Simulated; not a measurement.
# LiMg2GaTbH2, PBE: a self-consistent calculation at fixed positions

Program: an electronic-structure code (development build), plane waves with its own PAW datasets. The cell is a stack of two films. It was generated, and needn't be a real material.

## Input

Lengths are in Å, energies in eV and positions fractional. Keys for the starting density, mixing and convergence are left out.

```yaml
crystal:
  lattice:
    - [4.12054, 0.092701, 0.002317]
    - [2.140551, 3.650712, 0.001911]
    - [0.004272, 0.001603, 7.904367]
  atoms:
    - { symbol: Li, position: [0.755866, 0.349303, 0.219598] }
    - { symbol: Mg, position: [0.406297, 0.052927, 0.07597] }
    - { symbol: Mg, position: [0.10813, 0.683228, 0.373794] }
    - { symbol: Ga, position: [0.430401, 0.042919, 0.53272] }
    - { symbol: Tb, position: [0.934826, 0.593986, 0.780816] }
    - { symbol: H, position: [0.283858, 0.896294, 0.866478] }
    - { symbol: H, position: [0.63904, 0.235608, 0.697044] }
kpoints:
  mp_grid: { grid: [5, 5, 3], shift: [0.0, 0.0, 0.5] }
magnetization:
  spin_polarized: false
scf:
  occupations: { method: fermi_dirac }
  lower_state_search: "off"
hamiltonian:
  pseudopotentials: { kind: paw }
  xc: pbe
basis:
  ecutwfc: 420
```

## Result

- Free energy: -17805.6090 eV per cell, -2543.6584 eV per atom (its zero depends on the PAW datasets)
- Energy extrapolated to zero smearing: -17805.1901 eV per cell
- Valence electrons: 57
- k-points at the start of the run: 38
- Spin: not polarised

Electrons near each atom are the smooth valence density's integral over a sphere (radii in Å: Li 1.40, Mg 1.40, Ga 1.40, Tb 1.40, H 0.66). The spheres may overlap, only waves up to 11 Å⁻¹ are summed, and the values aren't ionic charges.

| Atom | Electrons |
|---|---|
| Li 1 | 2.80 |
| Mg 2 | 8.99 |
| Mg 3 | 9.04 |
| Ga 4 | 12.08 |
| Tb 5 | 16.87 |
| H 6 | 0.64 |
| H 7 | 0.61 |

Long-wave Fourier components of the smooth valence density, as its integral over the cell times exp(-iG·r), in electrons:

| h k l | d, Å | Re | Im |
|---|---|---|---|
| 0 0 1 | 7.904 | -6.04 | 7.57 |
| 0 0 2 | 3.952 | -1.61 | 2.05 |
| 1 1 0 | 3.646 | -25.9 | 4.77 |
| 0 1 0 | 3.602 | 2.27 | 7.24 |
| 1 0 0 | 3.508 | 1.99 | -6.11 |
| 1 1 1 | 3.312 | 0.84 | -18.3 |
| 1 1 -1 | 3.309 | -1.64 | 7.28 |
| 0 1 1 | 3.278 | -6.25 | -10.4 |
| 0 1 -1 | 3.277 | 1.25 | 4.88 |
| 1 0 1 | 3.207 | -6.04 | 11.4 |
| 1 0 -1 | 3.205 | 8.41 | -3.22 |
| 1 1 2 | 2.681 | -12.1 | 2.45 |
| 1 1 -2 | 2.678 | 5.29 | -9.44 |
| 0 1 2 | 2.663 | 7.77 | -20.6 |

This state isn't known to be the ground state.
